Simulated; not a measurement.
# Si2Ir2Gd, PBE +U: a self-consistent calculation at fixed positions

Program: an electronic-structure code (development build), plane waves with its own PAW datasets. The cell is a known structure type with other elements put in, at an estimated volume. It was generated, and needn't be a real material.

## Input

Lengths are in Å, energies in eV and positions fractional. Keys for the starting density, mixing and convergence are left out.

```yaml
crystal:
  lattice:
    - [0.0, 4.23521, 0.0]
    - [4.23521, 0.0, 0.0]
    - [2.117605, 2.117605, -4.962981]
  atoms:
    - { symbol: Si, position: [0.381, 0.381, 0.238] }
    - { symbol: Si, position: [0.619, 0.619, 0.762] }
    - { symbol: Ir, position: [0.75, 0.25, 0.5], spin: 1.0 }
    - { symbol: Ir, position: [0.25, 0.75, 0.5], spin: -1.0 }
    - { symbol: Gd, position: [0.0, 0.0, 0.0], spin: -7.0 }
kpoints:
  mp_grid: { grid: [5, 5, 4], shift: [0.0, 0.0, 0.5] }
magnetization:
  spin_polarized: true
scf:
  occupations: { method: fermi_dirac }
hamiltonian:
  pseudopotentials: { kind: paw }
  xc: pbe
  hubbard:
    sites: [{ species: Gd, l: f, u_eff: 6.82 }]
    projectors: all-electron-ortho-atomic
basis:
  ecutwfc: 420
```

## Result

- Free energy: -34479.3627 eV per cell, -6895.8725 eV per atom (its zero depends on the PAW datasets)
- Energy extrapolated to zero smearing: -34479.3331 eV per cell
- Valence electrons: 60
- k-points at the start of the run: 30
- Spin: collinear
- Total spin moment of the cell: about -7.2 μB

Electrons near each atom are the smooth valence density's integral over a sphere (radii in Å: Si 1.40, Ir 1.40, Gd 1.40). The spheres may overlap, only waves up to 11 Å⁻¹ are summed, and the values aren't ionic charges. The spin moments are the program's own, from other spheres that don't overlap.

| Atom | Electrons | Spin moment, μB |
|---|---|---|
| Si 1 | 3.79 | 0.01 |
| Si 2 | 3.79 | 0.01 |
| Ir 3 | 16.05 | 0.01 |
| Ir 4 | 16.05 | 0.01 |
| Gd 5 | 15.62 | -7.09 |

Eigenvalues of the Hubbard occupation matrices (spin up; spin down):

- Gd 5 4f: 0.00 0.00 0.00 0.00 0.00 0.00 0.00; 1.00 1.00 1.00 1.00 1.00 1.00 1.00

Long-wave Fourier components of the smooth valence density, as its integral over the cell times exp(-iG·r), in electrons:

| h k l | d, Å | Re | Im |
|---|---|---|---|
| 0 0 1 | 4.963 | -13.1 | 0.00 |
| 0 1 0 | 3.895 | 9.78 | 0.00 |
| 0 1 1 | 3.895 | 9.78 | 0.00 |
| 1 0 0 | 3.895 | 9.78 | 0.00 |
| 1 0 1 | 3.895 | 9.78 | 0.00 |
| 1 1 1 | 2.995 | -7.47 | 0.00 |
| 1 -1 0 | 2.995 | -7.47 | 0.00 |
| 0 1 2 | 2.607 | 9.82 | 0.00 |
| 0 1 -1 | 2.607 | 9.82 | 0.00 |
| 1 0 2 | 2.607 | 9.82 | 0.00 |
| 1 0 -1 | 2.607 | 9.82 | 0.00 |
| 1 1 0 | 2.564 | 25.6 | 0.00 |
| 1 1 2 | 2.564 | 25.6 | 0.00 |
| 1 -1 1 | 2.564 | 25.6 | 0.00 |

This state isn't known to be the ground state.
